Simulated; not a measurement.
# P4Nb4Zr4, PBE: a self-consistent calculation at fixed positions

Program: an electronic-structure code (development build), plane waves with its own PAW datasets. The cell matches entry 1541205 of the Crystallography Open Database, at 1.023 times its volume per atom.

## Input

Lengths are in Å, energies in eV and positions fractional. Keys for the starting density, mixing and convergence are left out.

```yaml
crystal:
  lattice:
    - [6.938798, 0.0, 0.0]
    - [0.0, 3.597925, 0.0]
    - [0.0, 0.0, 8.400801]
  atoms:
    - { symbol: P, position: [0.2622, 0.25, 0.6426] }
    - { symbol: P, position: [0.2378, 0.75, 0.1426] }
    - { symbol: P, position: [0.7622, 0.25, 0.8574] }
    - { symbol: P, position: [0.7378, 0.75, 0.3574] }
    - { symbol: Nb, position: [0.13994, 0.25, 0.93965] }
    - { symbol: Nb, position: [0.36006, 0.75, 0.43965] }
    - { symbol: Nb, position: [0.63994, 0.25, 0.56035] }
    - { symbol: Nb, position: [0.86006, 0.75, 0.06035] }
    - { symbol: Zr, position: [0.0332, 0.25, 0.33141] }
    - { symbol: Zr, position: [0.4668, 0.75, 0.83141] }
    - { symbol: Zr, position: [0.5332, 0.25, 0.16859] }
    - { symbol: Zr, position: [0.9668, 0.75, 0.66859] }
kpoints:
  mp_grid: { grid: [3, 5, 2], shift: [0.0, 0.0, 0.5] }
magnetization:
  spin_polarized: false
scf:
  occupations: { method: fermi_dirac }
  lower_state_search: "off"
hamiltonian:
  pseudopotentials: { kind: paw }
  xc: pbe
basis:
  ecutwfc: 420
```

## Result

- Free energy: -37980.6231 eV per cell, -3165.0519 eV per atom (its zero depends on the PAW datasets)
- Energy extrapolated to zero smearing: -37980.5318 eV per cell
- Valence electrons: 120
- k-points at the start of the run: 6
- Spin: not polarised

Electrons near each atom are the smooth valence density's integral over a sphere (radii in Å: P 1.39, Nb 1.40, Zr 1.40). The spheres may overlap, only waves up to 11 Å⁻¹ are summed, and the values aren't ionic charges.

| Atom | Electrons |
|---|---|
| P 1 | 4.92 |
| P 2 | 4.92 |
| P 3 | 4.92 |
| P 4 | 4.92 |
| Nb 5 | 11.51 |
| Nb 6 | 11.51 |
| Nb 7 | 11.51 |
| Nb 8 | 11.51 |
| Zr 9 | 10.09 |
| Zr 10 | 10.09 |
| Zr 11 | 10.09 |
| Zr 12 | 10.09 |

Long-wave Fourier components of the smooth valence density, as its integral over the cell times exp(-iG·r), in electrons:

| h k l | d, Å | Re | Im |
|---|---|---|---|
| 1 0 1 | 5.350 | 7.43 | 0.00 |
| 1 0 -1 | 5.350 | 7.43 | 0.00 |
| 0 0 2 | 4.200 | 7.13 | 0.00 |
| 1 0 2 | 3.593 | 12.8 | 0.00 |
| 1 0 -2 | 3.593 | -12.8 | 0.00 |
| 2 0 0 | 3.469 | 10.2 | 0.00 |
| 0 1 1 | 3.307 | -5.12 | 0.00 |
| 0 1 -1 | 3.307 | 5.12 | 0.00 |
| 2 0 1 | 3.207 | 0.61 | 0.00 |
| 2 0 -1 | 3.207 | -0.61 | 0.00 |
| 1 1 1 | 2.986 | -12.6 | 0.00 |
| 1 1 -1 | 2.986 | -12.6 | 0.00 |
| 1 -1 1 | 2.986 | 12.6 | 0.00 |
| 1 -1 -1 | 2.986 | 12.6 | 0.00 |

This state isn't known to be the ground state.
